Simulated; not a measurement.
# DyH2, PBE: a self-consistent calculation at fixed positions

Program: an electronic-structure code (development build), plane waves with its own PAW datasets. The cell is a known structure type with other elements put in, then strained and with its atoms displaced. It was generated, and needn't be a real material.

## Input

Lengths are in Å, energies in eV and positions fractional. Keys for the starting density, mixing and convergence are left out.

```yaml
crystal:
  lattice:
    - [-2.097374, 1.972861, 2.548771]
    - [2.065377, -1.961169, 2.51316]
    - [2.108923, 1.972718, -2.539241]
  atoms:
    - { symbol: Dy, position: [0.99686, 0.022417, 0.002898] }
    - { symbol: H, position: [0.696123, 0.243316, 0.583632] }
    - { symbol: H, position: [0.331224, 0.799175, 0.608315] }
kpoints:
  mp_grid: { grid: [6, 6, 6], shift: [0.5, 0.0, 0.0] }
magnetization:
  spin_polarized: false
scf:
  occupations: { method: fermi_dirac }
  lower_state_search: "off"
hamiltonian:
  pseudopotentials: { kind: paw }
  xc: pbe
basis:
  ecutwfc: 420
```

## Result

- Free energy: -10634.8733 eV per cell, -3544.9578 eV per atom (its zero depends on the PAW datasets)
- Energy extrapolated to zero smearing: -10634.4869 eV per cell
- Valence electrons: 22
- k-points at the start of the run: 108
- Spin: not polarised

Electrons near each atom are the smooth valence density's integral over a sphere (radii in Å: Dy 1.40, H 0.66). The spheres may overlap, only waves up to 11 Å⁻¹ are summed, and the values aren't ionic charges.

| Atom | Electrons |
|---|---|
| Dy 1 | 17.87 |
| H 2 | 0.68 |
| H 3 | 0.66 |

Long-wave Fourier components of the smooth valence density, as the integral over the cell of the density times exp(-iG·r), in electrons:

| h k l | d, Å | Re | Im |
|---|---|---|---|
| 1 0 -1 | 3.240 | 13.8 | 0.79 |
| 0 1 0 | 3.201 | 13.4 | -1.90 |
| 1 0 0 | 3.119 | 12.4 | 0.31 |
| 0 1 -1 | 3.105 | 12.8 | -1.62 |
| 0 0 1 | 2.876 | 11.1 | 0.67 |
| 1 -1 0 | 2.859 | 10.6 | 1.89 |
| 1 1 -1 | 2.531 | 9.99 | -1.61 |
| 1 -1 -1 | 2.087 | 9.90 | 2.26 |
| 1 -1 1 | 1.973 | 9.25 | 0.73 |
| 2 0 -1 | 1.907 | 8.80 | 0.73 |
| 1 1 -2 | 1.905 | 8.62 | -0.02 |
| 1 1 0 | 1.895 | 8.80 | -1.16 |
| 0 2 -1 | 1.884 | 8.60 | -1.83 |
| 1 0 -2 | 1.742 | 7.11 | 0.25 |

This state isn't known to be the ground state. Spin polarisation was switched off, and a magnetic state may lie much lower.
